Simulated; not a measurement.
# NaBr6YCs2, PBE: a self-consistent calculation at fixed positions

Program: an electronic-structure code (development build), plane waves with its own PAW datasets. The cell is a crystal's, with a point defect. It was generated, and needn't be a real material.

## Input

Lengths are in Å, energies in eV and positions fractional. Keys for the starting density, mixing and convergence are left out.

```yaml
crystal:
  lattice:
    - [-0.014924, 5.492561, 5.442834]
    - [5.436209, 0.010745, 5.417165]
    - [5.446358, 5.47704, 0.000596]
  atoms:
    - { symbol: Na, position: [0.491432, 0.503295, 0.505683] }
    - { symbol: Br, position: [0.747898, 0.244243, 0.249422] }
    - { symbol: Br, position: [0.246944, 0.75348, 0.240246] }
    - { symbol: Br, position: [0.249244, 0.74919, 0.755197] }
    - { symbol: Br, position: [0.75513, 0.247712, 0.752647] }
    - { symbol: Br, position: [0.234925, 0.246411, 0.760409] }
    - { symbol: "Y", position: [0.752867, 0.768274, 0.242802] }
    - { symbol: Br, position: [0.993285, 0.99718, 0.006117] }
    - { symbol: Cs, position: [0.258332, 0.247154, 0.250195] }
    - { symbol: Cs, position: [0.754856, 0.748639, 0.745602] }
kpoints:
  mp_grid: { grid: [3, 3, 3], shift: [0.5, 0.0, 0.5] }
magnetization:
  spin_polarized: true
scf:
  occupations: { method: gaussian, width: 0.0468 }
hamiltonian:
  pseudopotentials: { kind: paw }
  xc: pbe
total_charge: 1
basis:
  ecutwfc: 420
```

## Result

- Free energy: -33387.0519 eV per cell, -3338.7052 eV per atom (its zero depends on the PAW datasets)
- Energy extrapolated to zero smearing: -33387.0485 eV per cell
- Valence electrons: 79
- k-points at the start of the run: 14
- Spin: collinear, with every site's spin moment under 0.01 μB

Electrons near each atom are the smooth valence density's integral over a sphere (radii in Å: Na 1.40, Br 1.40, Y 1.40, Cs 1.40). The spheres may overlap, only waves up to 11 Å⁻¹ are summed, and the values aren't ionic charges.

| Atom | Electrons |
|---|---|
| Na 1 | 8.44 |
| Br 2 | 6.02 |
| Br 3 | 6.01 |
| Br 4 | 6.02 |
| Br 5 | 6.01 |
| Br 6 | 6.10 |
| Y 7 | 8.75 |
| Br 8 | 6.15 |
| Cs 9 | 6.66 |
| Cs 10 | 6.66 |

Long-wave Fourier components of the smooth valence density, as its integral over the cell times exp(-iG·r), in electrons:

| h k l | d, Å | Re | Im |
|---|---|---|---|
| 1 0 0 | 6.318 | -1.73 | 2.42 |
| 1 1 1 | 6.295 | -0.22 | 2.74 |
| 0 0 1 | 6.294 | -1.31 | -2.51 |
| 0 1 0 | 6.278 | -0.97 | 2.83 |
| 1 0 1 | 5.479 | 14.5 | 0.67 |
| 0 1 1 | 5.449 | 14.4 | -1.57 |
| 1 1 0 | 5.430 | 9.30 | 1.70 |
| 2 1 1 | 3.866 | 9.45 | 0.54 |
| 1 -1 0 | 3.865 | 14.4 | 1.23 |
| 1 1 2 | 3.862 | 14.5 | -1.00 |
| 1 0 -1 | 3.855 | 9.35 | -0.03 |
| 0 1 -1 | 3.848 | 9.45 | 1.69 |
| 1 2 1 | 3.837 | 9.45 | 0.94 |
| 2 0 1 | 3.306 | -3.72 | 2.21 |

This state isn't known to be the ground state.
